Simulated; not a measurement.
# HO6GeTe, PBE: a self-consistent calculation at fixed positions

Program: an electronic-structure code (development build), plane waves with its own PAW datasets. The cell is a known structure type with other elements put in, then strained and with its atoms displaced. It was generated, and needn't be a real material.

## Input

Lengths are in Å, energies in eV and positions fractional. Keys for the starting density, mixing and convergence are left out.

```yaml
crystal:
  lattice:
    - [2.394804, 4.102429, -0.048891]
    - [-2.416982, 4.115234, -0.000771]
    - [-0.051333, -0.030587, 4.871103]
  atoms:
    - { symbol: H, position: [0.000593, 0.009743, 0.989884] }
    - { symbol: O, position: [0.368054, 0.623632, 0.31152] }
    - { symbol: O, position: [0.01037, 0.37307, 0.320015] }
    - { symbol: O, position: [0.63258, 0.991088, 0.318419] }
    - { symbol: O, position: [0.988064, 0.621666, 0.690471] }
    - { symbol: O, position: [0.614843, 0.381773, 0.685985] }
    - { symbol: O, position: [0.401457, 0.992575, 0.690602] }
    - { symbol: Ge, position: [0.650774, 0.649062, 0.499282] }
    - { symbol: Te, position: [0.326413, 0.337168, 0.497061] }
kpoints:
  mp_grid: { grid: [4, 4, 4], shift: [0.0, 0.5, 0.0] }
magnetization:
  spin_polarized: false
scf:
  occupations: { method: fermi_dirac }
  lower_state_search: "off"
hamiltonian:
  pseudopotentials: { kind: paw }
  xc: pbe
basis:
  ecutwfc: 420
```

## Result

- Free energy: -14677.5675 eV per cell, -1630.8408 eV per atom (its zero depends on the PAW datasets)
- Energy extrapolated to zero smearing: -14677.4708 eV per cell
- Valence electrons: 67
- k-points at the start of the run: 32
- Spin: not polarised

Electrons near each atom are the smooth valence density's integral over a sphere (radii in Å: H 0.66, O 0.95, Ge 1.40, Te 1.40). The spheres may overlap, only waves up to 11 Å⁻¹ are summed, and the values aren't ionic charges.

| Atom | Electrons |
|---|---|
| H 1 | 0.27 |
| O 2 | 6.07 |
| O 3 | 6.05 |
| O 4 | 5.83 |
| O 5 | 5.88 |
| O 6 | 6.09 |
| O 7 | 5.92 |
| Ge 8 | 16.86 |
| Te 9 | 17.91 |

Long-wave Fourier components of the smooth valence density, as its integral over the cell times exp(-iG·r), in electrons:

| h k l | d, Å | Re | Im |
|---|---|---|---|
| 0 0 1 | 4.870 | -35.9 | 0.00 |
| 0 1 0 | 4.162 | -16.4 | -0.36 |
| 1 0 0 | 4.142 | -15.8 | -0.69 |
| 1 1 0 | 4.109 | -13.8 | -0.13 |
| 1 0 -1 | 3.193 | 13.3 | 1.01 |
| 0 1 1 | 3.182 | 12.6 | 0.38 |
| 1 1 -1 | 3.160 | 9.91 | 1.38 |
| 0 1 -1 | 3.146 | 12.8 | 0.32 |
| 1 1 1 | 3.121 | 10.4 | 0.43 |
| 1 0 1 | 3.118 | 10.8 | -0.59 |
| 0 0 2 | 2.435 | 0.58 | 0.96 |
| 1 -1 0 | 2.405 | 5.84 | 1.42 |
| 1 2 0 | 2.386 | 4.93 | 2.52 |
| 2 1 0 | 2.375 | 5.10 | 2.20 |

This state isn't known to be the ground state.
